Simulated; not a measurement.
# ScNi, PBE: a self-consistent calculation at fixed positions

Program: an electronic-structure code (development build), plane waves with its own PAW datasets. The cell is a known structure type with other elements put in, then strained and with its atoms displaced. It was generated, and needn't be a real material.

## Input

Lengths are in Å, energies in eV and positions fractional. Keys for the starting density, mixing and convergence are left out.

```yaml
crystal:
  lattice:
    - [3.125158, -0.002472, -0.007617]
    - [-0.002472, 3.14241, 0.008835]
    - [-0.007617, 0.008835, 3.136925]
  atoms:
    - { symbol: Sc, position: [0.476774, 0.518166, 0.526548] }
    - { symbol: Ni, position: [0.983352, 0.988386, 0.02118] }
kpoints:
  mp_grid: { grid: [6, 6, 6], shift: [0.5, 0.5, 0.5] }
magnetization:
  spin_polarized: false
scf:
  occupations: { method: fermi_dirac, width: 0.0287 }
  lower_state_search: "off"
hamiltonian:
  pseudopotentials: { kind: paw }
  xc: pbe
basis:
  ecutwfc: 420
```

## Result

- Free energy: -7976.4471 eV per cell, -3988.2235 eV per atom (its zero depends on the PAW datasets)
- Energy extrapolated to zero smearing: -7976.4400 eV per cell
- Valence electrons: 29
- k-points at the start of the run: 108
- Spin: not polarised

Electrons near each atom are the smooth valence density's integral over a sphere (radii in Å: Sc 1.40, Ni 1.38). The spheres may overlap, only waves up to 11 Å⁻¹ are summed, and the values aren't ionic charges.

| Atom | Electrons |
|---|---|
| Sc 1 | 9.71 |
| Ni 2 | 17.75 |

Long-wave Fourier components of the smooth valence density, as the integral over the cell of the density times exp(-iG·r), in electrons:

| h k l | d, Å | Re | Im |
|---|---|---|---|
| 0 1 0 | 3.142 | 7.37 | 1.78 |
| 0 0 1 | 3.137 | 7.34 | -0.76 |
| 1 0 0 | 3.125 | 7.36 | 0.50 |
| 0 1 1 | 2.226 | 15.8 | -1.97 |
| 1 0 -1 | 2.219 | 15.4 | 4.09 |
| 1 -1 0 | 2.218 | 15.8 | 1.55 |
| 1 1 0 | 2.214 | 15.8 | 2.15 |
| 0 1 -1 | 2.214 | 15.7 | 2.56 |
| 1 0 1 | 2.209 | 15.9 | -0.42 |
| 1 -1 -1 | 1.817 | 6.18 | 0.10 |
| 1 1 1 | 1.809 | 6.00 | 0.90 |
| 1 1 -1 | 1.808 | 5.59 | 2.21 |
| 1 -1 1 | 1.804 | 5.94 | -1.29 |
| 0 2 0 | 1.571 | 10.8 | 0.61 |

This state isn't known to be the ground state. Spin polarisation was switched off, and a magnetic state may lie much lower.
